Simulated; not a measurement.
# Pd3Sc, a composed functional: a self-consistent calculation at fixed positions

Program: an electronic-structure code (development build), plane waves with its own PAW datasets. The cell is strained, with displaced atoms. It was generated, and needn't be a real material.

## Input

Lengths are in Å, energies in eV and positions fractional. Keys for the starting density, mixing and convergence are left out.

```yaml
crystal:
  lattice:
    - [3.958919, -0.046373, 0.08034]
    - [-0.046373, 3.78988, -0.125856]
    - [0.08034, -0.125856, 3.923155]
  atoms:
    - { symbol: Pd, position: [0.001388, 0.512111, 0.522218] }
    - { symbol: Pd, position: [0.505218, 0.023988, 0.513907] }
    - { symbol: Pd, position: [0.491063, 0.504594, 0.99819] }
    - { symbol: Sc, position: [0.987233, 0.015198, 0.978078] }
kpoints:
  mp_grid: { grid: [5, 5, 5], shift: [0.5, 0.0, 0.0] }
magnetization:
  spin_polarized: false
scf:
  occupations: { method: fermi_dirac }
  lower_state_search: "off"
hamiltonian:
  pseudopotentials: { kind: paw }
  xc: { exchange: r2scan, correlation: pbesol }
basis:
  ecutwfc: 500
```

## Result

- Free energy: -23129.1166 eV per cell, -5782.2791 eV per atom (its zero depends on the PAW datasets)
- Energy extrapolated to zero smearing: -23129.0871 eV per cell
- Valence electrons: 65
- k-points at the start of the run: 63
- Spin: not polarised

Electrons near each atom are the smooth valence density's integral over a sphere (radii in Å: Pd 1.40, Sc 1.40). The spheres may overlap, only waves up to 11 Å⁻¹ are summed, and the values aren't ionic charges.

| Atom | Electrons |
|---|---|
| Pd 1 | 17.60 |
| Pd 2 | 17.60 |
| Pd 3 | 17.60 |
| Sc 4 | 9.84 |

Long-wave Fourier components of the smooth valence density, as its integral over the cell times exp(-iG·r), in electrons:

| h k l | d, Å | Re | Im |
|---|---|---|---|
| 1 0 0 | 3.956 | -6.23 | 0.18 |
| 0 0 1 | 3.914 | -6.10 | 4.38 |
| 0 1 0 | 3.783 | -6.28 | -1.33 |
| 1 0 1 | 2.839 | -5.25 | 0.88 |
| 0 1 -1 | 2.812 | -5.28 | 0.45 |
| 1 -1 0 | 2.765 | -5.09 | -0.07 |
| 1 0 -1 | 2.729 | -4.94 | -1.66 |
| 1 1 0 | 2.705 | -4.76 | 3.07 |
| 0 1 1 | 2.637 | -4.82 | 0.65 |
| 1 -1 1 | 2.342 | 32.1 | 2.02 |
| 1 1 -1 | 2.245 | 30.7 | -0.93 |
| 1 1 1 | 2.206 | 29.5 | -3.29 |
| 1 -1 -1 | 2.183 | 29.3 | 4.23 |
| 2 0 0 | 1.978 | 25.8 | 0.85 |

This state isn't known to be the ground state.
